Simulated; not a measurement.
# SbI3, PBE: a self-consistent calculation at fixed positions

Program: an electronic-structure code (development build), plane waves with its own PAW datasets. The system is an isolated atom, molecule or cluster in a periodic box.

## Input

Lengths are in Å, energies in eV and positions fractional. Keys for the starting density, mixing and convergence are left out.

```yaml
crystal:
  lattice:
    - [15.823672, 0.0, 0.0]
    - [0.0, 15.927584, 0.0]
    - [0.0, 0.0, 13.494274]
  atoms:
    - { symbol: Sb, position: [0.485720459, 0.460294488, 0.436240145] }
    - { symbol: I, position: [0.627978636, 0.369594285, 0.450446678] }
    - { symbol: I, position: [0.529497883, 0.630405715, 0.505140424] }
    - { symbol: I, position: [0.372021364, 0.412672898, 0.563759855] }
kpoints:
  mp_grid: { grid: [1, 1, 1], shift: [0.0, 0.0, 0.0] }
magnetization:
  spin_polarized: false
scf:
  occupations: { method: fermi_dirac }
  lower_state_search: "off"
hamiltonian:
  pseudopotentials: { kind: paw }
  xc: pbe
basis:
  ecutwfc: 420
```

## Result

- Free energy: -29023.8763 eV per cell, -7255.9691 eV per atom (its zero depends on the PAW datasets)
- Energy extrapolated to zero smearing: -29023.8763 eV per cell
- Valence electrons: 66
- k-points at the start of the run: 1
- Spin: not polarised

Electrons near each atom are the smooth valence density's integral over a sphere (radii in Å: Sb 1.40, I 1.40). The spheres may overlap, only waves up to 11 Å⁻¹ are summed, and the values aren't ionic charges.

| Atom | Electrons |
|---|---|
| Sb 1 | 12.98 |
| I 2 | 15.09 |
| I 3 | 15.02 |
| I 4 | 15.11 |

Long-wave Fourier components of the smooth valence density, as its integral over the cell times exp(-iG·r), in electrons:

| h k l | d, Å | Re | Im |
|---|---|---|---|
| 0 1 0 | 15.928 | -51.0 | -12.2 |
| 1 0 0 | 15.824 | -54.0 | 1.82 |
| 0 0 1 | 13.494 | -60.7 | -3.67 |
| 1 1 0 | 11.226 | 41.9 | 6.99 |
| 1 -1 0 | 11.226 | 42.0 | -4.75 |
| 0 1 1 | 10.296 | 44.7 | 13.2 |
| 0 1 -1 | 10.296 | 48.8 | 7.38 |
| 1 0 1 | 10.268 | 57.3 | 1.77 |
| 1 0 -1 | 10.268 | 42.2 | -6.16 |
| 1 1 1 | 8.630 | -42.3 | -13.4 |
| 1 1 -1 | 8.630 | -34.8 | 2.97 |
| 1 -1 1 | 8.630 | -46.0 | 5.35 |
| 1 -1 -1 | 8.630 | -31.0 | 2.63 |
| 0 2 0 | 7.964 | 16.8 | 20.2 |

This state isn't known to be the ground state.
